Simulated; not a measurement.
# Ta2F7SrLi2, r2SCAN: a self-consistent calculation at fixed positions

Program: an electronic-structure code (development build), plane waves with its own PAW datasets. The cell is a known structure type with other elements put in, at an estimated volume, with no exact symmetry. It was generated, and needn't be a real material.

## Input

Lengths are in Å, energies in eV and positions fractional. Keys for the starting density, mixing and convergence are left out.

```yaml
crystal:
  lattice:
    - [0.02457436, 4.04880869, -0.16751145]
    - [4.26394795, 0.02457436, 0.08382403]
    - [1.95114168, 2.42261325, -10.01131718]
  atoms:
    - { symbol: Ta, position: [0.359209, 0.414767, 0.237755] }
    - { symbol: Ta, position: [0.643338, 0.649095, 0.76333] }
    - { symbol: F, position: [0.319269, 0.250706, 0.443919] }
    - { symbol: F, position: [0.690156, 0.688993, 0.565821] }
    - { symbol: F, position: [0.552178, 0.112474, 0.811022] }
    - { symbol: F, position: [0.109387, 0.514381, 0.814651] }
    - { symbol: F, position: [0.447902, 0.942688, 0.188744] }
    - { symbol: F, position: [0.915487, 0.398022, 0.203318] }
    - { symbol: Sr, position: [0.024018, 0.965068, 0.006766] }
    - { symbol: F, position: [0.543731, 0.511152, 0.988195] }
    - { symbol: Li, position: [0.75124, 0.201418, 0.487073] }
    - { symbol: Li, position: [0.234414, 0.697253, 0.502125] }
kpoints:
  mp_grid: { grid: [5, 4, 2], shift: [0.5, 0.0, 0.5] }
magnetization:
  spin_polarized: false
scf:
  occupations: { method: fermi_dirac }
  lower_state_search: "off"
hamiltonian:
  pseudopotentials: { kind: paw }
  xc: r2scan
basis:
  ecutwfc: 500
```

## Result

- Free energy: -29526.5350 eV per cell, -2460.5446 eV per atom (its zero depends on the PAW datasets)
- Energy extrapolated to zero smearing: -29526.3632 eV per cell
- Valence electrons: 91
- k-points at the start of the run: 20
- Spin: not polarised

Electrons near each atom are the smooth valence density's integral over a sphere (radii in Å: Ta 1.40, F 0.96, Sr 1.40, Li 1.40). The spheres may overlap, only waves up to 11 Å⁻¹ are summed, and the values aren't ionic charges.

| Atom | Electrons |
|---|---|
| Ta 1 | 11.38 |
| Ta 2 | 11.24 |
| F 3 | 6.76 |
| F 4 | 6.78 |
| F 5 | 6.77 |
| F 6 | 6.77 |
| F 7 | 6.76 |
| F 8 | 6.82 |
| Sr 9 | 7.97 |
| F 10 | 6.73 |
| Li 11 | 2.84 |
| Li 12 | 2.77 |

Long-wave Fourier components of the smooth valence density, as its integral over the cell times exp(-iG·r), in electrons:

| h k l | d, Å | Re | Im |
|---|---|---|---|
| 0 0 1 | 9.939 | 9.25 | 0.08 |
| 0 0 2 | 4.970 | -11.1 | 1.41 |
| 0 1 0 | 4.201 | -15.8 | -0.91 |
| 0 1 1 | 4.133 | -13.1 | -0.09 |
| 1 0 1 | 4.022 | -12.2 | -0.93 |
| 1 0 0 | 3.897 | -16.3 | 0.00 |
| 0 1 -1 | 3.651 | 14.0 | 2.07 |
| 1 0 2 | 3.579 | 13.6 | -0.37 |
| 0 1 2 | 3.521 | 17.9 | 0.50 |
| 1 0 -1 | 3.332 | 14.2 | 1.37 |
| 0 0 3 | 3.313 | -21.3 | 2.21 |
| 0 1 -2 | 2.966 | -0.25 | 3.93 |
| 1 0 3 | 2.954 | 4.48 | 2.36 |
| 1 1 1 | 2.952 | 9.04 | -3.80 |

This state isn't known to be the ground state.
